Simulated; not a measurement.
# B2Os3Lu, r2SCAN: a self-consistent calculation at fixed positions

Program: an electronic-structure code (development build), plane waves with its own PAW datasets. The cell is strained, with displaced atoms. It was generated, and needn't be a real material.

## Input

Lengths are in Å, energies in eV and positions fractional. Keys for the starting density, mixing and convergence are left out.

```yaml
crystal:
  lattice:
    - [5.537279, 0.142381, -0.105074]
    - [-2.645334, 4.793473, 0.192256]
    - [-0.059018, 0.090619, 3.165994]
  atoms:
    - { symbol: B, position: [0.328274, 0.659412, 0.986885] }
    - { symbol: B, position: [0.659365, 0.329033, 0.024911] }
    - { symbol: Os, position: [0.496522, 0.987419, 0.536556] }
    - { symbol: Os, position: [0.496397, 0.498117, 0.538328] }
    - { symbol: Os, position: [0.000538, 0.488524, 0.48288] }
    - { symbol: Lu, position: [0.003223, 0.972986, 0.017199] }
kpoints:
  mp_grid: { grid: [4, 4, 6], shift: [0.0, 0.0, 0.5] }
magnetization:
  spin_polarized: false
scf:
  occupations: { method: fermi_dirac }
  lower_state_search: "off"
hamiltonian:
  pseudopotentials: { kind: paw }
  xc: r2scan
basis:
  ecutwfc: 500
```

## Result

- Free energy: -49251.0953 eV per cell, -8208.5159 eV per atom (its zero depends on the PAW datasets)
- Energy extrapolated to zero smearing: -49251.0288 eV per cell
- Valence electrons: 79
- k-points at the start of the run: 48
- Spin: not polarised

Electrons near each atom are the smooth valence density's integral over a sphere (radii in Å: B 1.15, Os 1.40, Lu 1.40). The spheres may overlap, only waves up to 11 Å⁻¹ are summed, and the values aren't ionic charges.

| Atom | Electrons |
|---|---|
| B 1 | 3.21 |
| B 2 | 3.07 |
| Os 3 | 15.06 |
| Os 4 | 15.13 |
| Os 5 | 15.01 |
| Lu 6 | 22.84 |

Long-wave Fourier components of the smooth valence density, as its integral over the cell times exp(-iG·r), in electrons:

| h k l | d, Å | Re | Im |
|---|---|---|---|
| 1 0 0 | 4.917 | 6.18 | -1.14 |
| 0 1 0 | 4.854 | 5.86 | 3.45 |
| 1 -1 0 | 4.699 | 5.96 | -2.17 |
| 0 0 1 | 3.160 | -7.58 | 1.44 |
| 1 1 0 | 2.859 | 10.2 | 1.49 |
| 2 -1 0 | 2.764 | 9.80 | -3.23 |
| 1 -2 0 | 2.731 | 9.02 | -5.84 |
| 0 1 1 | 2.723 | 22.6 | 1.84 |
| 1 -1 -1 | 2.701 | 23.2 | -3.47 |
| 1 0 -1 | 2.665 | 21.9 | 6.30 |
| 1 0 1 | 2.652 | 22.4 | -6.27 |
| 0 1 -1 | 2.580 | 21.8 | 3.50 |
| 1 -1 1 | 2.550 | 20.9 | -4.63 |
| 2 0 0 | 2.458 | 35.5 | -0.08 |

This state isn't known to be the ground state.
